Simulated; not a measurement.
# La4Ge8Si5Li2, a composed functional: a self-consistent calculation at fixed positions

Program: an electronic-structure code (development build), plane waves with its own PAW datasets. The cell is a crystal's, with a point defect. It was generated, and needn't be a real material.

## Input

Lengths are in Å, energies in eV and positions fractional. Keys for the starting density, mixing and convergence are left out.

```yaml
crystal:
  lattice:
    - [8.505188, 0.000845, -0.076613]
    - [2.125224, -11.031551, -0.016927]
    - [0.040378, 0.000923, -4.546892]
  atoms:
    - { symbol: La, position: [0.079572, 0.669155, 0.968757] }
    - { symbol: La, position: [0.570817, 0.693527, 0.909356] }
    - { symbol: La, position: [0.431825, 0.33256, 0.988175] }
    - { symbol: La, position: [0.943119, 0.325252, 0.926488] }
    - { symbol: Ge, position: [0.002131, 0.881913, 0.503712] }
    - { symbol: Ge, position: [0.529226, 0.886206, 0.424486] }
    - { symbol: Ge, position: [0.480943, 0.101212, 0.499091] }
    - { symbol: Ge, position: [0.972431, 0.122876, 0.546361] }
    - { symbol: Ge, position: [0.234504, 0.112319, 0.031089] }
    - { symbol: Ge, position: [0.700255, 0.113978, 0.997628] }
    - { symbol: Ge, position: [0.302396, 0.904371, 0.025991] }
    - { symbol: Ge, position: [0.770444, 0.90265, 0.963422] }
    - { symbol: Si, position: [0.159459, 0.415554, 0.509029] }
    - { symbol: Si, position: [0.644822, 0.40867, 0.489158] }
    - { symbol: Si, position: [0.361062, 0.571187, 0.511597] }
    - { symbol: Si, position: [0.883986, 0.549233, 0.483124] }
    - { symbol: Li, position: [0.007289, 0.997474, 0.954788] }
    - { symbol: Li, position: [0.503088, 0.016973, 0.98248] }
    - { symbol: Si, position: [0.269454, 0.898153, 0.514588] }
kpoints:
  mp_grid: { grid: [2, 2, 4], shift: [0.0, 0.5, 0.0] }
magnetization:
  spin_polarized: false
scf:
  occupations: { method: fermi_dirac }
  lower_state_search: "off"
hamiltonian:
  pseudopotentials: { kind: paw }
  xc:
    exchange: { pbe: { weight: 1.0, kappa: 0.856, mu: 0.2513 } }
    correlation: pbe
basis:
  ecutwfc: 420
```

## Result

- Free energy: -63236.8786 eV per cell, -3328.2568 eV per atom (its zero depends on the PAW datasets)
- Energy extrapolated to zero smearing: -63236.7782 eV per cell
- Valence electrons: 182
- k-points at the start of the run: 8
- Spin: not polarised

Electrons near each atom are the smooth valence density's integral over a sphere (radii in Å: La 1.40, Ge 1.40, Si 1.40, Li 1.40). The spheres may overlap, only waves up to 11 Å⁻¹ are summed, and the values aren't ionic charges.

| Atom | Electrons |
|---|---|
| La 1 | 8.14 |
| La 2 | 8.21 |
| La 3 | 8.19 |
| La 4 | 8.23 |
| Ge 5 | 12.99 |
| Ge 6 | 13.27 |
| Ge 7 | 12.88 |
| Ge 8 | 12.79 |
| Ge 9 | 12.98 |
| Ge 10 | 12.97 |
| Ge 11 | 13.51 |
| Ge 12 | 12.96 |
| Si 13 | 3.15 |
| Si 14 | 3.01 |
| Si 15 | 3.08 |
| Si 16 | 3.08 |
| Li 17 | 3.31 |
| Li 18 | 3.84 |
| Si 19 | 3.78 |

Long-wave Fourier components of the smooth valence density, as its integral over the cell times exp(-iG·r), in electrons:

| h k l | d, Å | Re | Im |
|---|---|---|---|
| 0 1 0 | 11.032 | 61.1 | -0.43 |
| 1 0 0 | 8.351 | -5.54 | -2.07 |
| 1 1 0 | 7.362 | -6.30 | -0.65 |
| 1 -1 0 | 6.124 | -6.92 | 2.25 |
| 0 2 0 | 5.516 | 12.6 | 3.87 |
| 1 2 0 | 5.064 | -4.35 | -2.80 |
| 0 0 1 | 4.546 | 19.2 | 6.47 |
| 1 -2 0 | 4.248 | -2.41 | -0.83 |
| 0 1 -1 | 4.204 | 0.02 | 1.62 |
| 0 1 1 | 4.203 | 4.57 | -7.54 |
| 2 0 0 | 4.175 | 20.3 | 2.36 |
| 2 1 0 | 4.175 | 6.60 | 3.27 |
| 1 0 1 | 4.023 | -12.2 | 8.50 |
| 1 0 -1 | 3.964 | 1.90 | -10.7 |

This state isn't known to be the ground state.
